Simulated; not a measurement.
# ReBr6K2, r2SCAN: a self-consistent calculation at fixed positions

Program: an electronic-structure code (development build), plane waves with its own PAW datasets. The cell is strained, with displaced atoms. It was generated, and needn't be a real material.

## Input

Lengths are in Å, energies in eV and positions fractional. Keys for the starting density, mixing and convergence are left out.

```yaml
crystal:
  lattice:
    - [0.168957, 5.404937, 5.24381]
    - [5.301613, 0.095331, 5.317436]
    - [5.271574, 5.448522, 0.125371]
  atoms:
    - { symbol: Re, position: [0.000816, 0.004136, 0.997091] }
    - { symbol: Br, position: [0.756354, 0.237637, 0.238145] }
    - { symbol: Br, position: [0.239507, 0.757526, 0.235904] }
    - { symbol: Br, position: [0.235777, 0.760516, 0.760514] }
    - { symbol: Br, position: [0.772132, 0.229825, 0.759871] }
    - { symbol: Br, position: [0.244144, 0.233946, 0.761875] }
    - { symbol: Br, position: [0.762062, 0.762628, 0.240146] }
    - { symbol: K, position: [0.255064, 0.248497, 0.246151] }
    - { symbol: K, position: [0.75272, 0.750566, 0.751923] }
kpoints:
  mp_grid: { grid: [3, 3, 3], shift: [0.0, 0.5, 0.5] }
magnetization:
  spin_polarized: false
scf:
  occupations: { method: fermi_dirac }
  lower_state_search: "off"
hamiltonian:
  pseudopotentials: { kind: paw }
  xc: r2scan
basis:
  ecutwfc: 500
```

## Result

- Free energy: -30732.4016 eV per cell, -3414.7113 eV per atom (its zero depends on the PAW datasets)
- Energy extrapolated to zero smearing: -30732.2406 eV per cell
- Valence electrons: 75
- k-points at the start of the run: 14
- Spin: not polarised

Electrons near each atom are the smooth valence density's integral over a sphere (radii in Å: Re 1.40, Br 1.40, K 1.40). The spheres may overlap, only waves up to 11 Å⁻¹ are summed, and the values aren't ionic charges.

| Atom | Electrons |
|---|---|
| Re 1 | 13.52 |
| Br 2 | 6.15 |
| Br 3 | 6.11 |
| Br 4 | 6.14 |
| Br 5 | 6.13 |
| Br 6 | 6.15 |
| Br 7 | 6.14 |
| K 8 | 7.78 |
| K 9 | 7.78 |

Long-wave Fourier components of the smooth valence density, as the integral over the cell of the density times exp(-iG·r), in electrons:

| h k l | d, Å | Re | Im |
|---|---|---|---|
| 1 1 1 | 6.230 | 15.3 | -0.11 |
| 0 1 0 | 6.084 | 15.5 | -0.23 |
| 0 0 1 | 6.032 | 15.3 | 0.22 |
| 1 0 0 | 5.966 | 14.9 | -0.11 |
| 1 0 1 | 5.378 | 8.69 | 0.70 |
| 1 1 0 | 5.215 | 8.50 | 0.37 |
| 0 1 1 | 5.198 | 8.47 | 0.28 |
| 1 1 2 | 3.787 | 13.9 | -0.78 |
| 2 1 1 | 3.761 | 13.9 | 0.25 |
| 1 2 1 | 3.753 | 13.9 | -0.39 |
| 0 1 -1 | 3.727 | 13.8 | -0.81 |
| 1 -1 0 | 3.690 | 13.8 | 0.10 |
| 1 0 -1 | 3.614 | 13.6 | -1.01 |
| 2 1 2 | 3.267 | 8.37 | 0.03 |

This state isn't known to be the ground state.
